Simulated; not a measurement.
# Cl6Ge2Rb2, a composed functional: a self-consistent calculation at fixed positions

Program: an electronic-structure code (development build), plane waves with its own PAW datasets. The cell is a crystal's, with a point defect. It was generated, and needn't be a real material.

## Input

Lengths are in Å, energies in eV and positions fractional. Keys for the starting density, mixing and convergence are left out.

```yaml
crystal:
  lattice:
    - [7.934903, 0.286648, -0.176498]
    - [0.249077, 6.636252, 0.01336]
    - [-1.74388, -0.047842, 5.316216]
  atoms:
    - { symbol: Cl, position: [0.114927, 0.25995, 0.069409] }
    - { symbol: Ge, position: [0.869715, 0.736793, 0.926532] }
    - { symbol: Ge, position: [0.105178, 0.256042, 0.657089] }
    - { symbol: Cl, position: [0.878751, 0.748879, 0.336837] }
    - { symbol: Cl, position: [0.31416, 0.995868, 0.192104] }
    - { symbol: Cl, position: [0.686339, 0.510102, 0.831473] }
    - { symbol: Cl, position: [0.674714, 0.983165, 0.820539] }
    - { symbol: Cl, position: [0.341505, 0.507665, 0.193893] }
    - { symbol: Rb, position: [0.694307, 0.243742, 0.308685] }
    - { symbol: Rb, position: [0.282394, 0.75075, 0.677957] }
kpoints:
  mp_grid: { grid: [3, 3, 4], shift: [0.5, 0.0, 0.0] }
magnetization:
  spin_polarized: false
scf:
  occupations: { method: fermi_dirac, width: 0.0763 }
  lower_state_search: "off"
hamiltonian:
  pseudopotentials: { kind: paw }
  xc: { exchange: b88, correlation: pbe }
total_charge: -1
basis:
  ecutwfc: 420
```

## Result

- Free energy: -21670.7091 eV per cell, -2167.0709 eV per atom (its zero depends on the PAW datasets)
- Energy extrapolated to zero smearing: -21670.6458 eV per cell
- Valence electrons: 89
- k-points at the start of the run: 19
- Spin: not polarised

Electrons near each atom are the smooth valence density's integral over a sphere (radii in Å: Cl 1.28, Ge 1.40, Rb 1.40). The spheres may overlap, only waves up to 11 Å⁻¹ are summed, and the values aren't ionic charges.

| Atom | Electrons |
|---|---|
| Cl 1 | 6.34 |
| Ge 2 | 13.32 |
| Ge 3 | 12.68 |
| Cl 4 | 6.29 |
| Cl 5 | 6.30 |
| Cl 6 | 6.38 |
| Cl 7 | 6.38 |
| Cl 8 | 6.29 |
| Rb 9 | 7.51 |
| Rb 10 | 7.49 |

Long-wave Fourier components of the smooth valence density, as its integral over the cell times exp(-iG·r), in electrons:

| h k l | d, Å | Re | Im |
|---|---|---|---|
| 1 0 0 | 7.470 | 12.8 | 1.48 |
| 0 1 0 | 6.623 | -1.72 | 1.57 |
| 0 0 1 | 5.276 | 10.1 | 7.28 |
| 1 0 -1 | 5.200 | 3.90 | 0.07 |
| 1 1 0 | 5.141 | -12.1 | -1.76 |
| 1 -1 0 | 4.789 | 10.3 | 0.54 |
| 1 1 -1 | 4.179 | -18.2 | 12.6 |
| 0 1 1 | 4.140 | -5.51 | 8.65 |
| 0 1 -1 | 4.114 | 3.01 | 9.84 |
| 1 -1 -1 | 4.007 | 17.0 | -11.8 |
| 1 0 1 | 3.760 | -0.93 | 15.5 |
| 2 0 0 | 3.735 | -16.7 | -0.21 |
| 2 0 -1 | 3.679 | -16.3 | 8.20 |
| 2 1 0 | 3.358 | -33.5 | -6.29 |

This state isn't known to be the ground state.
